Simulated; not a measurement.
# Pu2O4, PBE +U: a self-consistent calculation at fixed positions

Program: an electronic-structure code (development build), plane waves with its own PAW datasets. The cell is a known structure type with other elements put in, at an estimated volume. It was generated, and needn't be a real material.

## Input

Lengths are in Å, energies in eV and positions fractional. Keys for the starting density, mixing and convergence are left out.

```yaml
crystal:
  lattice:
    - [2.71400056, 2.71400056, 0.0]
    - [-2.71400056, 2.71400056, 0.0]
    - [0.0, 0.0, 5.42800112]
  atoms:
    - { symbol: Pu, position: [0.0, 0.0, 0.0], spin: 4.0 }
    - { symbol: Pu, position: [0.5, 0.5, 0.5], spin: 4.0 }
    - { symbol: O, position: [0.5, 0.0, 0.25] }
    - { symbol: O, position: [0.0, 0.5, 0.75] }
    - { symbol: O, position: [0.5, 0.0, 0.75] }
    - { symbol: O, position: [0.0, 0.5, 0.25] }
kpoints:
  mp_grid: { grid: [5, 5, 4], shift: [0.5, 0.5, 0.5] }
magnetization:
  spin_polarized: true
scf:
  occupations: { method: gaussian, width: 0.0272 }
hamiltonian:
  pseudopotentials: { kind: paw }
  xc: pbe
  hubbard:
    projectors: all-electron-ortho-atomic
    sites: [{ species: Pu, l: f, u_eff: 7.1 }]
basis:
  ecutwfc: 420
```

## Result

- Free energy: -32417.0212 eV per cell, -5402.8369 eV per atom (its zero depends on the PAW datasets)
- Energy extrapolated to zero smearing: -32417.0212 eV per cell
- Valence electrons: 56
- k-points at the start of the run: 50 (the crystal's symmetry wasn't imposed)
- Spin: collinear
- Total spin moment of the cell: about 8.0 μB

Electrons near each atom are the smooth valence density's integral over a sphere (radii in Å: Pu 1.40, O 0.95). The spheres may overlap, only waves up to 11 Å⁻¹ are summed, and the values aren't ionic charges. The spin moments are the program's own, from other spheres that don't overlap.

| Atom | Electrons | Spin moment, μB |
|---|---|---|
| Pu 1 | 13.10 | 3.69 |
| Pu 2 | 13.10 | 3.69 |
| O 3 | 5.75 | -0.05 |
| O 4 | 5.75 | -0.05 |
| O 5 | 5.75 | -0.05 |
| O 6 | 5.75 | -0.05 |

Long-wave Fourier components of the smooth valence density, as the integral over the cell of the density times exp(-iG·r), in electrons:

| h k l | d, Å | Re | Im |
|---|---|---|---|
| 0 1 1 | 3.134 | 15.5 | 0.00 |
| 0 1 -1 | 3.134 | 15.5 | 0.00 |
| 1 0 1 | 3.134 | 15.5 | 0.00 |
| 1 0 -1 | 3.134 | 15.5 | 0.00 |
| 0 0 2 | 2.714 | -4.40 | 0.00 |
| 1 1 0 | 2.714 | -4.40 | 0.00 |
| 1 -1 0 | 2.714 | -4.40 | 0.00 |
| 0 2 0 | 1.919 | 17.5 | 0.00 |
| 1 1 2 | 1.919 | 17.5 | 0.00 |
| 1 1 -2 | 1.919 | 17.5 | 0.00 |
| 1 -1 2 | 1.919 | 17.5 | 0.00 |
| 1 -1 -2 | 1.919 | 17.5 | 0.00 |
| 2 0 0 | 1.919 | 17.5 | 0.00 |
| 1 2 0 | 1.716 | -0.06 | 0.00 |

This state isn't known to be the ground state. An open f shell has many self-consistent states, and a run often ends in a higher one.
